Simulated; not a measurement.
# Pt2V6, r2SCAN: a self-consistent calculation at fixed positions

Program: an electronic-structure code (development build), plane waves with its own PAW datasets. The cell is strained, with displaced atoms. It was generated, and needn't be a real material.

## Input

Lengths are in Å, energies in eV and positions fractional. Keys for the starting density, mixing and convergence are left out.

```yaml
crystal:
  lattice:
    - [4.889866, 0.09131, 0.008318]
    - [0.09131, 4.842551, 0.091615]
    - [0.008318, 0.091615, 4.832908]
  atoms:
    - { symbol: Pt, position: [0.959214, 0.01083, 0.013863] }
    - { symbol: Pt, position: [0.536201, 0.515105, 0.517419] }
    - { symbol: V, position: [0.271591, 0.005961, 0.487559] }
    - { symbol: V, position: [0.525208, 0.733853, 0.035655] }
    - { symbol: V, position: [0.7711, 0.012376, 0.530536] }
    - { symbol: V, position: [0.474909, 0.268424, 0.962202] }
    - { symbol: V, position: [0.015178, 0.470355, 0.762314] }
    - { symbol: V, position: [0.010843, 0.477171, 0.285853] }
kpoints:
  mp_grid: { grid: [4, 4, 4], shift: [0.5, 0.5, 0.0] }
magnetization:
  spin_polarized: false
scf:
  occupations: { method: fermi_dirac }
  lower_state_search: "off"
hamiltonian:
  pseudopotentials: { kind: paw }
  xc: r2scan
basis:
  ecutwfc: 500
```

## Result

- Free energy: -42578.5089 eV per cell, -5322.3136 eV per atom (its zero depends on the PAW datasets)
- Energy extrapolated to zero smearing: -42578.3676 eV per cell
- Valence electrons: 114
- k-points at the start of the run: 32
- Spin: not polarised

Electrons near each atom are the smooth valence density's integral over a sphere (radii in Å: Pt 1.40, V 1.40). The spheres may overlap, only waves up to 11 Å⁻¹ are summed, and the values aren't ionic charges.

| Atom | Electrons |
|---|---|
| Pt 1 | 17.29 |
| Pt 2 | 17.38 |
| V 3 | 12.32 |
| V 4 | 12.41 |
| V 5 | 12.48 |
| V 6 | 12.52 |
| V 7 | 12.51 |
| V 8 | 12.44 |

Long-wave Fourier components of the smooth valence density, as its integral over the cell times exp(-iG·r), in electrons:

| h k l | d, Å | Re | Im |
|---|---|---|---|
| 1 0 0 | 4.887 | 0.09 | 5.28 |
| 0 1 0 | 4.837 | -2.05 | -4.40 |
| 0 0 1 | 4.830 | -1.88 | 1.92 |
| 1 1 0 | 3.504 | 4.74 | -3.21 |
| 0 1 1 | 3.485 | 10.0 | -2.28 |
| 1 0 1 | 3.440 | 3.03 | -1.36 |
| 1 0 -1 | 3.432 | 6.08 | 2.50 |
| 1 -1 0 | 3.376 | 10.1 | 6.75 |
| 0 1 -1 | 3.355 | 0.81 | 0.81 |
| 1 1 1 | 2.876 | -4.61 | 5.98 |
| 1 -1 -1 | 2.800 | 3.96 | 4.07 |
| 1 1 -1 | 2.798 | 5.60 | 4.90 |
| 1 -1 1 | 2.735 | 6.28 | 4.79 |
| 2 0 0 | 2.444 | 29.0 | 1.82 |

This state isn't known to be the ground state.
